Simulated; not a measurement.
# Ir4Pt4, revPBE: a self-consistent calculation at fixed positions

Program: an electronic-structure code (development build), plane waves with its own PAW datasets. The cell is a known structure type with other elements put in, at an estimated volume. It was generated, and needn't be a real material.

## Input

Lengths are in Å, energies in eV and positions fractional. Keys for the starting density, mixing and convergence are left out.

```yaml
crystal:
  lattice:
    - [6.268924, 0.0, 0.0]
    - [0.0, 4.013613, 0.0]
    - [0.0, 0.0, 4.973663]
  atoms:
    - { symbol: Ir, position: [0.0334, 0.25, 0.662] }
    - { symbol: Ir, position: [0.4666, 0.75, 0.162] }
    - { symbol: Ir, position: [0.5334, 0.25, 0.838] }
    - { symbol: Ir, position: [0.9666, 0.75, 0.338] }
    - { symbol: Pt, position: [0.177, 0.25, 0.148] }
    - { symbol: Pt, position: [0.323, 0.75, 0.648] }
    - { symbol: Pt, position: [0.677, 0.25, 0.352] }
    - { symbol: Pt, position: [0.823, 0.75, 0.852] }
kpoints:
  mp_grid: { grid: [3, 5, 4], shift: [0.0, 0.5, 0.5] }
magnetization:
  spin_polarized: false
scf:
  occupations: { method: fermi_dirac }
  lower_state_search: "off"
hamiltonian:
  pseudopotentials: { kind: paw }
  xc: revpbe
basis:
  ecutwfc: 420
```

## Result

- Free energy: -97907.5379 eV per cell, -12238.4422 eV per atom (its zero depends on the PAW datasets)
- Energy extrapolated to zero smearing: -97907.3487 eV per cell
- Valence electrons: 140
- k-points at the start of the run: 12
- Spin: not polarised

Electrons near each atom are the smooth valence density's integral over a sphere (radii in Å: Ir 1.40, Pt 1.40). The spheres may overlap, only waves up to 11 Å⁻¹ are summed, and the values aren't ionic charges.

| Atom | Electrons |
|---|---|
| Ir 1 | 16.18 |
| Ir 2 | 16.18 |
| Ir 3 | 16.18 |
| Ir 4 | 16.18 |
| Pt 5 | 17.16 |
| Pt 6 | 17.16 |
| Pt 7 | 17.16 |
| Pt 8 | 17.16 |

Long-wave Fourier components of the smooth valence density, as its integral over the cell times exp(-iG·r), in electrons:

| h k l | d, Å | Re | Im |
|---|---|---|---|
| 1 0 1 | 3.896 | -11.0 | 0.00 |
| 1 0 -1 | 3.896 | -11.0 | 0.00 |
| 2 0 0 | 3.135 | 10.3 | 0.00 |
| 0 1 1 | 3.123 | -0.95 | 0.00 |
| 0 1 -1 | 3.123 | 0.95 | 0.00 |
| 1 1 1 | 2.796 | -17.5 | 0.00 |
| 1 1 -1 | 2.796 | -17.5 | 0.00 |
| 1 -1 1 | 2.796 | 17.5 | 0.00 |
| 1 -1 -1 | 2.796 | 17.5 | 0.00 |
| 2 0 1 | 2.652 | -12.3 | 0.00 |
| 2 0 -1 | 2.652 | 12.3 | 0.00 |
| 0 0 2 | 2.487 | -24.2 | 0.00 |
| 2 1 0 | 2.470 | -40.6 | 0.00 |
| 2 -1 0 | 2.470 | 40.6 | 0.00 |

This state isn't known to be the ground state.
